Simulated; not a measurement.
# AsLa, PBE: a self-consistent calculation at fixed positions

Program: an electronic-structure code (development build), plane waves with its own PAW datasets. The cell matches entry 1527913 of the Crystallography Open Database, at 1.033 times its volume per atom.

## Input

Lengths are in Å, energies in eV and positions fractional. Keys for the starting density, mixing and convergence are left out.

```yaml
crystal:
  lattice:
    - [0.0, 3.108639, 3.108639]
    - [3.108639, 0.0, 3.108639]
    - [3.108639, 3.108639, 0.0]
  atoms:
    - { symbol: As, position: [0.0, 0.0, 0.0] }
    - { symbol: La, position: [0.5, 0.5, 0.5] }
kpoints:
  mp_grid: { grid: [5, 5, 5], shift: [0.0, 0.0, 0.0] }
magnetization:
  spin_polarized: false
scf:
  occupations: { method: cold, width: 0.2959 }
  lower_state_search: "off"
hamiltonian:
  pseudopotentials: { kind: paw }
  xc: pbe
basis:
  ecutwfc: 420
```

## Result

- Free energy: -11109.3369 eV per cell, -5554.6685 eV per atom (its zero depends on the PAW datasets)
- Energy extrapolated to zero smearing: -11109.3389 eV per cell
- Valence electrons: 26
- k-points at the start of the run: 10
- Spin: not polarised

Electrons near each atom are the smooth valence density's integral over a sphere (radii in Å: As 1.40, La 1.40). The spheres may overlap, only waves up to 11 Å⁻¹ are summed, and the values aren't ionic charges.

| Atom | Electrons |
|---|---|
| As 1 | 14.15 |
| La 2 | 8.16 |

Long-wave Fourier components of the smooth valence density, as its integral over the cell times exp(-iG·r), in electrons:

| h k l | d, Å | Re | Im |
|---|---|---|---|
| 0 1 0 | 3.590 | 6.10 | 0.00 |
| 1 0 0 | 3.590 | 6.10 | 0.00 |
| 1 1 1 | 3.590 | 6.10 | 0.00 |
| 0 0 1 | 3.590 | 6.10 | 0.00 |
| 0 1 1 | 3.109 | 14.6 | 0.00 |
| 1 0 1 | 3.109 | 14.6 | 0.00 |
| 1 1 0 | 3.109 | 14.6 | 0.00 |
| 0 1 -1 | 2.198 | 9.77 | 0.00 |
| 1 0 -1 | 2.198 | 9.77 | 0.00 |
| 1 1 2 | 2.198 | 9.77 | 0.00 |
| 1 2 1 | 2.198 | 9.77 | 0.00 |
| 1 -1 0 | 2.198 | 9.77 | 0.00 |
| 2 1 1 | 2.198 | 9.77 | 0.00 |
| 0 1 2 | 1.875 | 5.48 | 0.00 |

This state isn't known to be the ground state.
